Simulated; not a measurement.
# RuSr2H6, PBE: a self-consistent calculation at fixed positions

Program: an electronic-structure code (development build), plane waves with its own PAW datasets. The cell is disordered. It was generated, and needn't be a real material.

## Input

Lengths are in Å, energies in eV and positions fractional. Keys for the starting density, mixing and convergence are left out.

```yaml
crystal:
  lattice:
    - [3.987165, 0.51752, 0.197223]
    - [-0.730062, 4.851826, 0.332431]
    - [-0.750771, -1.150352, 6.157792]
  atoms:
    - { symbol: Ru, position: [0.372407, 0.313559, 0.313716] }
    - { symbol: Sr, position: [0.201914, 0.314969, 0.804567] }
    - { symbol: Sr, position: [0.882595, 0.82214, 0.381986] }
    - { symbol: H, position: [0.448523, 0.628008, 0.575979] }
    - { symbol: H, position: [0.749672, 0.41417, 0.118] }
    - { symbol: H, position: [0.708242, 0.451892, 0.585028] }
    - { symbol: H, position: [0.474571, 0.842648, 0.727785] }
    - { symbol: H, position: [0.206117, 0.779843, 0.997625] }
    - { symbol: H, position: [0.645633, 0.085572, 0.083048] }
kpoints:
  mp_grid: { grid: [5, 4, 3], shift: [0.0, 0.5, 0.0] }
magnetization:
  spin_polarized: false
scf:
  occupations: { method: fermi_dirac }
  lower_state_search: "off"
hamiltonian:
  pseudopotentials: { kind: paw }
  xc: pbe
basis:
  ecutwfc: 420
```

## Result

- Free energy: -13058.7494 eV per cell, -1450.9722 eV per atom (its zero depends on the PAW datasets)
- Energy extrapolated to zero smearing: -13058.6835 eV per cell
- Valence electrons: 42
- k-points at the start of the run: 30
- Spin: not polarised

Electrons near each atom are the smooth valence density's integral over a sphere (radii in Å: Ru 1.40, Sr 1.40, H 0.66). The spheres may overlap, only waves up to 11 Å⁻¹ are summed, and the values aren't ionic charges.

| Atom | Electrons |
|---|---|
| Ru 1 | 14.85 |
| Sr 2 | 8.05 |
| Sr 3 | 8.08 |
| H 4 | 0.58 |
| H 5 | 0.55 |
| H 6 | 0.61 |
| H 7 | 0.57 |
| H 8 | 0.54 |
| H 9 | 0.55 |

Long-wave Fourier components of the smooth valence density, as its integral over the cell times exp(-iG·r), in electrons:

| h k l | d, Å | Re | Im |
|---|---|---|---|
| 0 0 1 | 6.251 | -8.01 | -10.3 |
| 0 1 0 | 4.893 | -5.56 | -11.0 |
| 0 1 -1 | 4.051 | 2.76 | -1.91 |
| 1 0 0 | 4.006 | -4.10 | -9.38 |
| 0 1 1 | 3.682 | -2.02 | -1.31 |
| 1 0 -1 | 3.530 | 0.43 | -6.46 |
| 1 0 1 | 3.236 | 1.96 | 3.28 |
| 1 -1 0 | 3.140 | 15.6 | -2.52 |
| 0 0 2 | 3.126 | -8.96 | 12.5 |
| 1 1 0 | 3.061 | -8.34 | 12.8 |
| 1 1 -1 | 2.908 | -10.4 | -5.19 |
| 1 -1 -1 | 2.820 | 0.84 | 10.2 |
| 1 -1 1 | 2.793 | -13.9 | -4.36 |
| 0 1 -2 | 2.760 | -0.93 | 9.87 |

This state isn't known to be the ground state.
